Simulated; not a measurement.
# Ba3Cd2Sb4, PBE: a self-consistent calculation at fixed positions

Program: an electronic-structure code (development build), plane waves with its own PAW datasets. The cell is a slab in vacuum. It was generated, and needn't be a real material.

## Input

Lengths are in Å, energies in eV and positions fractional. Keys for the starting density, mixing and convergence are left out.

```yaml
crystal:
  lattice:
    - [7.619975, 0.0, 0.0]
    - [0.186565, 4.930721, 0.0]
    - [0.0, 0.0, 16.540041]
  atoms:
    - { symbol: Ba, position: [0.462918, 0.097198, 0.090254] }
    - { symbol: Ba, position: [0.848333, 0.616848, 0.282468] }
    - { symbol: Ba, position: [0.380503, 0.598718, 0.412021] }
    - { symbol: Cd, position: [0.151116, 0.135222, 0.270522] }
    - { symbol: Cd, position: [0.108804, 0.610806, 0.0751] }
    - { symbol: Sb, position: [0.930606, 0.058931, 0.135116] }
    - { symbol: Sb, position: [0.377599, 0.574403, 0.21898] }
    - { symbol: Sb, position: [0.982523, 0.141256, 0.439303] }
    - { symbol: Sb, position: [0.651831, 0.156654, 0.427692] }
kpoints:
  mp_grid: { grid: [3, 4, 1], shift: [0.5, 0.0, 0.0] }
magnetization:
  spin_polarized: false
scf:
  occupations: { method: fermi_dirac }
  lower_state_search: "off"
hamiltonian:
  pseudopotentials: { kind: paw }
  xc: pbe
basis:
  ecutwfc: 420
```

## Result

- Free energy: -60298.6558 eV per cell, -6699.8506 eV per atom (its zero depends on the PAW datasets)
- Energy extrapolated to zero smearing: -60298.5614 eV per cell
- Valence electrons: 130
- k-points at the start of the run: 7
- Spin: not polarised

Electrons near each atom are the smooth valence density's integral over a sphere (radii in Å: Ba 1.40, Cd 1.40, Sb 1.40). The spheres may overlap, only waves up to 11 Å⁻¹ are summed, and the values aren't ionic charges.

| Atom | Electrons |
|---|---|
| Ba 1 | 7.36 |
| Ba 2 | 7.38 |
| Ba 3 | 7.42 |
| Cd 4 | 18.75 |
| Cd 5 | 18.68 |
| Sb 6 | 13.16 |
| Sb 7 | 13.18 |
| Sb 8 | 13.14 |
| Sb 9 | 13.30 |

Long-wave Fourier components of the smooth valence density, as its integral over the cell times exp(-iG·r), in electrons:

| h k l | d, Å | Re | Im |
|---|---|---|---|
| 0 0 1 | 16.540 | -1.37 | -85.4 |
| 0 0 2 | 8.270 | -3.74 | -5.84 |
| 1 0 0 | 7.614 | 24.6 | -18.7 |
| 1 0 1 | 6.917 | -7.39 | -31.6 |
| 1 0 -1 | 6.917 | 26.9 | -0.55 |
| 1 0 2 | 5.602 | -10.8 | 3.90 |
| 1 0 -2 | 5.602 | 13.0 | 24.4 |
| 0 0 3 | 5.513 | -12.3 | -29.5 |
| 0 1 0 | 4.931 | 8.19 | -15.9 |
| 0 1 1 | 4.725 | -20.5 | 15.7 |
| 0 1 -1 | 4.725 | -1.81 | 24.3 |
| 1 0 3 | 4.466 | 13.3 | -14.1 |
| 1 0 -3 | 4.466 | -12.2 | 1.55 |
| 0 1 2 | 4.235 | 18.5 | 4.41 |

This state isn't known to be the ground state.
